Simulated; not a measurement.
# Ni5Tb, PBE: a self-consistent calculation at fixed positions

Program: an electronic-structure code (development build), plane waves with its own PAW datasets. The cell matches entry 1523789 of the Crystallography Open Database, at 0.976 times its volume per atom.

## Input

Lengths are in Å, energies in eV and positions fractional. Keys for the starting density, mixing and convergence are left out.

```yaml
crystal:
  lattice:
    - [4.85385289, 0.0, 0.0]
    - [-2.42692645, 4.20356157, 0.0]
    - [0.0, 0.0, 3.93346559]
  atoms:
    - { symbol: Ni, position: [0.5, 0.0, 0.5] }
    - { symbol: Ni, position: [0.5, 0.5, 0.5] }
    - { symbol: Ni, position: [0.0, 0.5, 0.5] }
    - { symbol: Ni, position: [0.3333, 0.6667, 0.0] }
    - { symbol: Ni, position: [0.6666, 0.3333, 0.0] }
    - { symbol: Tb, position: [0.0, 0.0, 0.0] }
kpoints:
  mp_grid: { grid: [4, 4, 5], shift: [0.0, 0.0, 0.5] }
magnetization:
  spin_polarized: true
scf:
  occupations: { method: fermi_dirac }
hamiltonian:
  pseudopotentials: { kind: paw }
  xc: pbe
basis:
  ecutwfc: 420
```

## Result

- Free energy: -39144.3926 eV per cell, -6524.0654 eV per atom (its zero depends on the PAW datasets)
- Energy extrapolated to zero smearing: -39144.2198 eV per cell
- Valence electrons: 109
- k-points at the start of the run: 21
- Spin: collinear
- Total spin moment of the cell: about 7.5 μB

Electrons near each atom are the smooth valence density's integral over a sphere (radii in Å: Ni 1.38, Tb 1.40). The spheres may overlap, only waves up to 11 Å⁻¹ are summed, and the values aren't ionic charges. The spin moments are the program's own, from other spheres that don't overlap.

| Atom | Electrons | Spin moment, μB |
|---|---|---|
| Ni 1 | 17.95 | 0.34 |
| Ni 2 | 17.96 | 0.34 |
| Ni 3 | 17.96 | 0.34 |
| Ni 4 | 17.95 | 0.33 |
| Ni 5 | 17.95 | 0.33 |
| Tb 6 | 16.78 | 5.91 |

Long-wave Fourier components of the smooth valence density, as its integral over the cell times exp(-iG·r), in electrons:

| h k l | d, Å | Re | Im |
|---|---|---|---|
| 0 1 0 | 4.204 | -16.7 | 0.00 |
| 1 0 0 | 4.204 | -16.7 | 0.00 |
| 1 -1 0 | 4.204 | -16.7 | 0.00 |
| 0 0 1 | 3.933 | -1.33 | 0.00 |
| 0 1 1 | 2.872 | 11.1 | 0.00 |
| 0 1 -1 | 2.872 | 11.1 | 0.00 |
| 1 -1 1 | 2.872 | 11.1 | 0.00 |
| 1 -1 -1 | 2.872 | 11.1 | 0.00 |
| 1 0 1 | 2.872 | 11.1 | 0.00 |
| 1 0 -1 | 2.872 | 11.1 | 0.00 |
| 1 1 0 | 2.427 | 21.5 | 0.01 |
| 1 -2 0 | 2.427 | 21.5 | 0.01 |
| 2 -1 0 | 2.427 | 21.5 | 0.02 |
| 0 2 0 | 2.102 | 29.7 | 0.00 |

This state isn't known to be the ground state. An open f shell has many self-consistent states, and a run often ends in a higher one.
